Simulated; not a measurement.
# Se2Sc2, a composed functional: a self-consistent calculation at fixed positions

Program: an electronic-structure code (development build), plane waves with its own PAW datasets. The cell is a known structure type with other elements put in, at an estimated volume, with no exact symmetry. It was generated, and needn't be a real material.

## Input

Lengths are in Å, energies in eV and positions fractional. Keys for the starting density, mixing and convergence are left out.

```yaml
crystal:
  lattice:
    - [-2.63534487, -0.01232121, 2.63480453]
    - [2.61569415, 0.04607269, 2.6151538]
    - [0.05839489, 5.39224691, 0.03375148]
  atoms:
    - { symbol: Se, position: [0.006111, 0.049319, 0.488953] }
    - { symbol: Se, position: [0.518021, 0.578345, 0.982673] }
    - { symbol: Sc, position: [0.96267, 0.030972, 0.023198] }
    - { symbol: Sc, position: [0.532024, 0.494937, 0.492246] }
kpoints:
  mp_grid: { grid: [5, 5, 4], shift: [0.5, 0.0, 0.0] }
magnetization:
  spin_polarized: false
scf:
  occupations: { method: fermi_dirac }
  lower_state_search: "off"
hamiltonian:
  pseudopotentials: { kind: paw }
  xc:
    exchange: { pbe: { weight: 1.0, kappa: 1.208, mu: 0.2595 } }
    correlation: { pbe: { weight: 1.0, beta: 0.0762 } }
basis:
  ecutwfc: 420
```

## Result

- Free energy: -15288.0458 eV per cell, -3822.0114 eV per atom (its zero depends on the PAW datasets)
- Energy extrapolated to zero smearing: -15288.0059 eV per cell
- Valence electrons: 54
- k-points at the start of the run: 51
- Spin: not polarised

Electrons near each atom are the smooth valence density's integral over a sphere (radii in Å: Se 1.40, Sc 1.40). The spheres may overlap, only waves up to 11 Å⁻¹ are summed, and the values aren't ionic charges.

| Atom | Electrons |
|---|---|
| Se 1 | 15.46 |
| Se 2 | 15.44 |
| Sc 3 | 9.86 |
| Sc 4 | 9.83 |

Long-wave Fourier components of the smooth valence density, as the integral over the cell of the density times exp(-iG·r), in electrons:

| h k l | d, Å | Re | Im |
|---|---|---|---|
| 0 0 1 | 5.391 | -0.13 | -1.21 |
| 1 0 0 | 3.727 | 0.02 | 4.21 |
| 0 1 0 | 3.698 | 0.74 | 0.37 |
| 0 1 1 | 3.085 | -8.52 | 5.20 |
| 1 0 -1 | 3.075 | -9.57 | 4.50 |
| 1 0 1 | 3.056 | -9.31 | -0.71 |
| 0 1 -1 | 3.015 | -6.44 | 9.93 |
| 0 0 2 | 2.696 | 31.2 | 2.47 |
| 1 -1 0 | 2.625 | 29.3 | 7.36 |
| 1 1 0 | 2.625 | 28.6 | -9.72 |
| 1 -1 -1 | 2.381 | -0.74 | 4.81 |
| 1 1 1 | 2.372 | -0.78 | -1.77 |
| 1 1 -1 | 2.348 | -1.42 | -0.22 |
| 1 -1 1 | 2.340 | -0.63 | 3.50 |

This state isn't known to be the ground state.
